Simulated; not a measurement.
# Ge2Cd2S8N4, r2SCAN: a self-consistent calculation at fixed positions

Program: an electronic-structure code (development build), plane waves with its own PAW datasets. The cell is a slab in vacuum. It was generated, and needn't be a real material.

## Input

Lengths are in Å, energies in eV and positions fractional. Keys for the starting density, mixing and convergence are left out.

```yaml
crystal:
  lattice:
    - [6.215161, 0.0, 0.0]
    - [0.214096, -6.741974, 0.0]
    - [0.0, 0.0, 22.84949739]
  atoms:
    - { symbol: Ge, position: [0.783609, 0.160821, 0.55012678] }
    - { symbol: Ge, position: [0.310533, 0.862551, 0.37199943] }
    - { symbol: Cd, position: [0.278434, 0.835152, 0.5412666] }
    - { symbol: Cd, position: [0.807064, 0.152875, 0.37927261] }
    - { symbol: S, position: [0.190545, 0.181031, 0.54263662] }
    - { symbol: S, position: [0.660444, 0.842409, 0.37391297] }
    - { symbol: S, position: [0.695586, 0.859922, 0.5521644] }
    - { symbol: S, position: [0.224719, 0.170054, 0.37312782] }
    - { symbol: S, position: [0.707398, 0.313347, 0.46313447] }
    - { symbol: S, position: [0.153646, 0.617133, 0.46014334] }
    - { symbol: S, position: [0.688637, 0.33663, 0.62675608] }
    - { symbol: S, position: [0.175234, 0.657528, 0.62800057] }
    - { symbol: "N", position: [0.301171, 0.356401, 0.45994234] }
    - { symbol: "N", position: [0.806073, 0.691725, 0.47036629] }
    - { symbol: "N", position: [0.275003, 0.327696, 0.6149309] }
    - { symbol: "N", position: [0.797575, 0.654721, 0.62545427] }
kpoints:
  mp_grid: { grid: [3, 3, 1], shift: [0.0, 0.5, 0.0] }
magnetization:
  spin_polarized: false
scf:
  occupations: { method: fermi_dirac }
  lower_state_search: "off"
hamiltonian:
  pseudopotentials: { kind: paw }
  xc: r2scan
efield:
  axis: 3
  dipole_correction: true
  amplitude: 0.116
basis:
  ecutwfc: 500
```

## Result

- Free energy: -33908.6638 eV per cell, -2119.2915 eV per atom (its zero depends on the PAW datasets)
- Energy extrapolated to zero smearing: -33908.4902 eV per cell
- Valence electrons: 136
- k-points at the start of the run: 5
- Spin: not polarised

Electrons near each atom are the smooth valence density's integral over a sphere (radii in Å: Ge 1.40, Cd 1.40, S 1.32, N 1.02). The spheres may overlap, only waves up to 11 Å⁻¹ are summed, and the values aren't ionic charges.

| Atom | Electrons |
|---|---|
| Ge 1 | 13.27 |
| Ge 2 | 13.09 |
| Cd 3 | 18.86 |
| Cd 4 | 18.89 |
| S 5 | 5.26 |
| S 6 | 5.39 |
| S 7 | 5.31 |
| S 8 | 5.32 |
| S 9 | 5.32 |
| S 10 | 5.20 |
| S 11 | 5.10 |
| S 12 | 4.98 |
| N 13 | 4.36 |
| N 14 | 4.25 |
| N 15 | 4.28 |
| N 16 | 4.22 |

Long-wave Fourier components of the smooth valence density, as its integral over the cell times exp(-iG·r), in electrons:

| h k l | d, Å | Re | Im |
|---|---|---|---|
| 0 0 1 | 22.849 | -113 | -8.91 |
| 0 0 2 | 11.425 | 56.3 | 8.75 |
| 0 0 3 | 7.617 | 0.57 | 3.00 |
| 0 1 0 | 6.742 | 24.9 | -2.11 |
| 0 1 1 | 6.466 | -24.4 | -14.4 |
| 0 1 -1 | 6.466 | -15.8 | 16.5 |
| 1 0 0 | 6.212 | 1.95 | -0.19 |
| 1 0 1 | 5.994 | 0.80 | 1.91 |
| 1 0 -1 | 5.994 | -4.41 | 0.38 |
| 0 1 2 | 5.806 | 15.3 | 19.0 |
| 0 1 -2 | 5.806 | 1.64 | -15.3 |
| 0 0 4 | 5.712 | -30.2 | -20.6 |
| 1 0 2 | 5.457 | -3.59 | -4.09 |
| 1 0 -2 | 5.457 | 6.26 | -3.13 |

This state isn't known to be the ground state.
